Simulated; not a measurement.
# KAuF6, PBE: a self-consistent calculation at fixed positions

Program: an electronic-structure code (development build), plane waves with its own PAW datasets. The cell is strained, with displaced atoms. It was generated, and needn't be a real material.

## Input

Lengths are in Å, energies in eV and positions fractional. Keys for the starting density, mixing and convergence are left out.

```yaml
crystal:
  lattice:
    - [3.659461, 2.084226, 2.411853]
    - [-3.744607, 2.16528, 2.470802]
    - [0.027621, -4.146806, 2.350186]
  atoms:
    - { symbol: K, position: [0.52195, 0.504823, 0.519001] }
    - { symbol: Au, position: [0.987062, 0.005627, 0.02051] }
    - { symbol: F, position: [0.268117, 0.264412, 0.939536] }
    - { symbol: F, position: [0.932939, 0.288065, 0.272927] }
    - { symbol: F, position: [0.277519, 0.959558, 0.275418] }
    - { symbol: F, position: [0.044793, 0.71604, 0.713124] }
    - { symbol: F, position: [0.732933, 0.720408, 0.051324] }
    - { symbol: F, position: [0.740598, 0.046032, 0.732345] }
kpoints:
  mp_grid: { grid: [4, 4, 4], shift: [0.0, 0.0, 0.0] }
magnetization:
  spin_polarized: false
scf:
  occupations: { method: fermi_dirac }
  lower_state_search: "off"
hamiltonian:
  pseudopotentials: { kind: paw }
  xc: pbe
basis:
  ecutwfc: 420
```

## Result

- Free energy: -19530.9468 eV per cell, -2441.3683 eV per atom (its zero depends on the PAW datasets)
- Energy extrapolated to zero smearing: -19530.9468 eV per cell
- Valence electrons: 70
- k-points at the start of the run: 36
- Spin: not polarised

Electrons near each atom are the smooth valence density's integral over a sphere (radii in Å: K 1.40, Au 1.40, F 0.96). The spheres may overlap, only waves up to 11 Å⁻¹ are summed, and the values aren't ionic charges.

| Atom | Electrons |
|---|---|
| K 1 | 7.84 |
| Au 2 | 19.80 |
| F 3 | 6.73 |
| F 4 | 6.78 |
| F 5 | 6.79 |
| F 6 | 6.67 |
| F 7 | 6.80 |
| F 8 | 6.83 |

Long-wave Fourier components of the smooth valence density, as the integral over the cell of the density times exp(-iG·r), in electrons:

| h k l | d, Å | Re | Im |
|---|---|---|---|
| 0 1 0 | 4.875 | 15.9 | -0.56 |
| 1 0 0 | 4.758 | 17.2 | 3.01 |
| 0 0 1 | 4.671 | 15.8 | -0.76 |
| 1 -1 0 | 3.701 | 19.8 | -0.12 |
| 0 1 -1 | 3.674 | 20.5 | 0.94 |
| 1 0 -1 | 3.606 | 19.0 | 2.17 |
| 1 1 0 | 3.171 | 9.32 | -0.87 |
| 0 1 1 | 3.136 | 10.4 | -2.91 |
| 1 0 1 | 3.115 | 10.4 | -0.71 |
| 1 -1 1 | 2.910 | 16.6 | 2.59 |
| 1 1 -1 | 2.906 | 17.4 | 1.68 |
| 1 -1 -1 | 2.892 | 18.4 | 1.40 |
| 0 2 0 | 2.438 | 3.63 | -1.85 |
| 1 1 1 | 2.410 | -22.9 | -0.35 |

This state isn't known to be the ground state.
